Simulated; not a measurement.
# Ag2La2Sb4, r2SCAN: a self-consistent calculation at fixed positions

Program: an electronic-structure code (development build), plane waves with its own PAW datasets. The cell is strained, with displaced atoms. It was generated, and needn't be a real material.

## Input

Lengths are in Å, energies in eV and positions fractional. Keys for the starting density, mixing and convergence are left out.

```yaml
crystal:
  lattice:
    - [4.383321, -0.054772, -0.06989]
    - [-0.054772, 4.397039, -0.074697]
    - [-0.172953, -0.18485, 10.459087]
  atoms:
    - { symbol: Ag, position: [0.75214, 0.240206, 0.99551] }
    - { symbol: Ag, position: [0.26225, 0.746869, 0.006457] }
    - { symbol: La, position: [0.259339, 0.262847, 0.764025] }
    - { symbol: La, position: [0.754699, 0.733267, 0.239168] }
    - { symbol: Sb, position: [0.251496, 0.254268, 0.318953] }
    - { symbol: Sb, position: [0.755996, 0.753746, 0.681014] }
    - { symbol: Sb, position: [0.74443, 0.249714, 0.496411] }
    - { symbol: Sb, position: [0.232307, 0.756803, 0.505472] }
kpoints:
  mp_grid: { grid: [4, 4, 2], shift: [0.0, 0.0, 0.0] }
magnetization:
  spin_polarized: false
scf:
  occupations: { method: cold, width: 0.0802 }
  lower_state_search: "off"
hamiltonian:
  pseudopotentials: { kind: paw }
  xc: r2scan
basis:
  ecutwfc: 500
```

## Result

- Free energy: -53733.4421 eV per cell, -6716.6803 eV per atom (its zero depends on the PAW datasets)
- Energy extrapolated to zero smearing: -53733.4417 eV per cell
- Valence electrons: 120
- k-points at the start of the run: 20
- Spin: not polarised

Electrons near each atom are the smooth valence density's integral over a sphere (radii in Å: Ag 1.40, La 1.40, Sb 1.40). The spheres may overlap, only waves up to 11 Å⁻¹ are summed, and the values aren't ionic charges.

| Atom | Electrons |
|---|---|
| Ag 1 | 18.00 |
| Ag 2 | 18.00 |
| La 3 | 8.24 |
| La 4 | 8.24 |
| Sb 5 | 13.35 |
| Sb 6 | 13.35 |
| Sb 7 | 13.29 |
| Sb 8 | 13.29 |

Long-wave Fourier components of the smooth valence density, as its integral over the cell times exp(-iG·r), in electrons:

| h k l | d, Å | Re | Im |
|---|---|---|---|
| 0 0 1 | 10.450 | -2.17 | -0.08 |
| 0 0 2 | 5.225 | 26.4 | -0.39 |
| 0 1 0 | 4.394 | -0.10 | 0.01 |
| 1 0 0 | 4.380 | 0.02 | 0.11 |
| 0 1 -1 | 4.103 | 7.66 | -0.80 |
| 1 0 -1 | 4.088 | 6.47 | -0.17 |
| 0 1 1 | 4.000 | -7.62 | 0.61 |
| 1 0 1 | 3.993 | -10.4 | -0.08 |
| 0 0 3 | 3.483 | 25.0 | -0.08 |
| 0 1 -2 | 3.423 | -17.4 | 0.30 |
| 1 0 -2 | 3.413 | -13.5 | 0.48 |
| 0 1 2 | 3.306 | 20.7 | -0.37 |
| 1 0 2 | 3.303 | 12.8 | -0.26 |
| 1 -1 0 | 3.143 | -17.4 | 0.04 |

This state isn't known to be the ground state.
